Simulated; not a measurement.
# LaNi2Sr, a composed functional: a self-consistent calculation at fixed positions

Program: an electronic-structure code (development build), plane waves with its own PAW datasets. The cell is a known structure type with other elements put in, at an estimated volume. It was generated, and needn't be a real material.

## Input

Lengths are in Å, energies in eV and positions fractional. Keys for the starting density, mixing and convergence are left out.

```yaml
crystal:
  lattice:
    - [4.36464922, 0.0, 0.0]
    - [-2.18232461, 3.77989904, 0.0]
    - [-2.18232461, 1.25996298, 5.44402192]
  atoms:
    - { symbol: La, position: [0.0, 0.0, 0.0] }
    - { symbol: Ni, position: [0.19763, 0.80237, 0.59289] }
    - { symbol: Ni, position: [0.80237, 0.19763, 0.40711] }
    - { symbol: Sr, position: [0.5, 0.5, 0.5] }
kpoints:
  mp_grid: { grid: [5, 5, 4], shift: [0.5, 0.5, 0.0] }
magnetization:
  spin_polarized: false
scf:
  occupations: { method: fermi_dirac }
  lower_state_search: "off"
hamiltonian:
  pseudopotentials: { kind: paw }
  xc: { exchange: { rpbe: 0.13, slater: 0.87 }, correlation: lda }
basis:
  ecutwfc: 420
```

## Result

- Free energy: -21144.1998 eV per cell, -5286.0500 eV per atom (its zero depends on the PAW datasets)
- Energy extrapolated to zero smearing: -21144.1529 eV per cell
- Valence electrons: 57
- k-points at the start of the run: 33
- Spin: not polarised

Electrons near each atom are the smooth valence density's integral over a sphere (radii in Å: La 1.40, Ni 1.38, Sr 1.40). The spheres may overlap, only waves up to 11 Å⁻¹ are summed, and the values aren't ionic charges.

| Atom | Electrons |
|---|---|
| La 1 | 8.15 |
| Ni 2 | 17.67 |
| Ni 3 | 17.67 |
| Sr 4 | 8.59 |

Long-wave Fourier components of the smooth valence density, as its integral over the cell times exp(-iG·r), in electrons:

| h k l | d, Å | Re | Im |
|---|---|---|---|
| 0 0 1 | 5.444 | -27.3 | 0.00 |
| 0 1 0 | 3.683 | 9.23 | 0.00 |
| 1 0 0 | 3.683 | 9.23 | 0.00 |
| 1 -1 -1 | 3.683 | 9.23 | 0.00 |
| 1 -1 0 | 3.430 | -12.7 | 0.00 |
| 0 1 1 | 3.430 | -12.7 | 0.00 |
| 1 0 -1 | 3.430 | -12.7 | 0.00 |
| 0 1 -1 | 2.774 | 14.3 | 0.00 |
| 1 -1 -2 | 2.774 | 14.3 | 0.00 |
| 1 0 1 | 2.774 | 14.3 | 0.00 |
| 0 0 2 | 2.722 | 17.6 | 0.00 |
| 0 1 2 | 2.471 | 23.4 | 0.00 |
| 1 0 -2 | 2.471 | 23.4 | 0.00 |
| 1 -1 1 | 2.471 | 23.5 | 0.00 |

This state isn't known to be the ground state.
